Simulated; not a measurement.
# Rb3Cl6Sr, r2SCAN: a self-consistent calculation at fixed positions

Program: an electronic-structure code (development build), plane waves with its own PAW datasets. The cell is a known structure type with other elements put in, then strained and with its atoms displaced. It was generated, and needn't be a real material.

## Input

Lengths are in Å, energies in eV and positions fractional. Keys for the starting density, mixing and convergence are left out.

```yaml
crystal:
  lattice:
    - [0.056722, 5.258259, 5.168828]
    - [5.408368, -0.079336, 5.304886]
    - [5.365083, 5.351031, -0.03605]
  atoms:
    - { symbol: Rb, position: [0.257172, 0.253787, 0.285711] }
    - { symbol: Rb, position: [0.736684, 0.755927, 0.761592] }
    - { symbol: Rb, position: [0.528163, 0.517639, 0.464799] }
    - { symbol: Cl, position: [0.239701, 0.776122, 0.770092] }
    - { symbol: Cl, position: [0.752806, 0.226734, 0.803577] }
    - { symbol: Cl, position: [0.748684, 0.198852, 0.273617] }
    - { symbol: Cl, position: [0.266178, 0.717492, 0.239209] }
    - { symbol: Cl, position: [0.769465, 0.752119, 0.259388] }
    - { symbol: Cl, position: [0.196017, 0.232874, 0.798304] }
    - { symbol: Sr, position: [0.973659, 0.021295, 0.007382] }
kpoints:
  mp_grid: { grid: [3, 3, 3], shift: [0.5, 0.5, 0.5] }
magnetization:
  spin_polarized: false
scf:
  occupations: { method: fermi_dirac }
  lower_state_search: "off"
hamiltonian:
  pseudopotentials: { kind: paw }
  xc: r2scan
basis:
  ecutwfc: 500
```

## Result

- Free energy: -19905.5941 eV per cell, -1990.5594 eV per atom (its zero depends on the PAW datasets)
- Energy extrapolated to zero smearing: -19905.4708 eV per cell
- Valence electrons: 79
- k-points at the start of the run: 14
- Spin: not polarised

Electrons near each atom are the smooth valence density's integral over a sphere (radii in Å: Rb 1.40, Cl 1.28, Sr 1.40). The spheres may overlap, only waves up to 11 Å⁻¹ are summed, and the values aren't ionic charges.

| Atom | Electrons |
|---|---|
| Rb 1 | 7.43 |
| Rb 2 | 7.43 |
| Rb 3 | 7.66 |
| Cl 4 | 6.23 |
| Cl 5 | 6.36 |
| Cl 6 | 6.33 |
| Cl 7 | 6.24 |
| Cl 8 | 6.30 |
| Cl 9 | 6.32 |
| Sr 10 | 8.75 |

Long-wave Fourier components of the smooth valence density, as its integral over the cell times exp(-iG·r), in electrons:

| h k l | d, Å | Re | Im |
|---|---|---|---|
| 0 1 0 | 6.242 | 4.14 | -0.07 |
| 0 0 1 | 6.174 | 3.59 | -2.35 |
| 1 1 1 | 6.117 | 9.42 | -0.10 |
| 1 0 0 | 6.030 | 2.39 | 2.84 |
| 0 1 1 | 5.358 | 12.4 | 1.36 |
| 1 0 1 | 5.342 | 12.8 | 3.09 |
| 1 1 0 | 5.252 | 12.3 | -0.57 |
| 0 1 -1 | 3.808 | 12.8 | -3.97 |
| 1 1 2 | 3.789 | 12.7 | -1.84 |
| 1 2 1 | 3.787 | 13.1 | -3.10 |
| 1 -1 0 | 3.777 | 12.7 | 5.03 |
| 1 0 -1 | 3.716 | 12.5 | -2.43 |
| 2 1 1 | 3.686 | 12.6 | -1.67 |
| 1 -1 1 | 3.250 | -0.09 | 0.77 |

This state isn't known to be the ground state.
